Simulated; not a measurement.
# Sn4Rh4, r2SCAN: a self-consistent calculation at fixed positions

Program: an electronic-structure code (development build), plane waves with its own PAW datasets. The cell is a known structure type with other elements put in, at an estimated volume. It was generated, and needn't be a real material.

## Input

Lengths are in Å, energies in eV and positions fractional. Keys for the starting density, mixing and convergence are left out.

```yaml
crystal:
  lattice:
    - [4.19890977, 0.0, 0.0]
    - [0.0, 10.05734716, 0.0]
    - [0.0, 0.0, 3.72354368]
  atoms:
    - { symbol: Sn, position: [0.125, 0.121, 0.0] }
    - { symbol: Sn, position: [0.875, 0.879, 0.0] }
    - { symbol: Sn, position: [0.625, 0.379, 0.5] }
    - { symbol: Sn, position: [0.375, 0.621, 0.5] }
    - { symbol: Rh, position: [0.995, 0.355, 0.0] }
    - { symbol: Rh, position: [0.005, 0.645, 0.0] }
    - { symbol: Rh, position: [0.495, 0.145, 0.5] }
    - { symbol: Rh, position: [0.505, 0.855, 0.5] }
kpoints:
  mp_grid: { grid: [4, 2, 5], shift: [0.5, 0.5, 0.0] }
magnetization:
  spin_polarized: false
scf:
  occupations: { method: fermi_dirac, width: 0.0111 }
  lower_state_search: "off"
hamiltonian:
  pseudopotentials: { kind: paw }
  xc: r2scan
basis:
  ecutwfc: 500
```

## Result

- Free energy: -49813.1163 eV per cell, -6226.6395 eV per atom (its zero depends on the PAW datasets)
- Energy extrapolated to zero smearing: -49813.1139 eV per cell
- Valence electrons: 124
- k-points at the start of the run: 6
- Spin: not polarised

Electrons near each atom are the smooth valence density's integral over a sphere (radii in Å: Sn 1.40, Rh 1.40). The spheres may overlap, only waves up to 11 Å⁻¹ are summed, and the values aren't ionic charges.

| Atom | Electrons |
|---|---|
| Sn 1 | 12.65 |
| Sn 2 | 12.65 |
| Sn 3 | 12.65 |
| Sn 4 | 12.65 |
| Rh 5 | 16.50 |
| Rh 6 | 16.50 |
| Rh 7 | 16.50 |
| Rh 8 | 16.50 |

Long-wave Fourier components of the smooth valence density, as the integral over the cell of the density times exp(-iG·r), in electrons:

| h k l | d, Å | Re | Im |
|---|---|---|---|
| 0 2 0 | 5.029 | -12.1 | 0.00 |
| 1 1 0 | 3.875 | -11.3 | 0.00 |
| 1 -1 0 | 3.875 | -11.3 | 0.00 |
| 0 1 1 | 3.492 | -2.97 | 0.00 |
| 0 1 -1 | 3.492 | -2.97 | 0.00 |
| 1 2 0 | 3.223 | -26.2 | 0.00 |
| 1 -2 0 | 3.223 | 26.2 | 0.00 |
| 1 0 1 | 2.786 | 61.8 | 0.00 |
| 1 0 -1 | 2.786 | 61.8 | 0.00 |
| 1 1 1 | 2.685 | -13.1 | 0.00 |
| 1 1 -1 | 2.685 | -13.1 | 0.00 |
| 1 -1 1 | 2.685 | 13.1 | 0.00 |
| 1 -1 -1 | 2.685 | 13.1 | 0.00 |
| 1 3 0 | 2.620 | 21.7 | 0.00 |

This state isn't known to be the ground state.
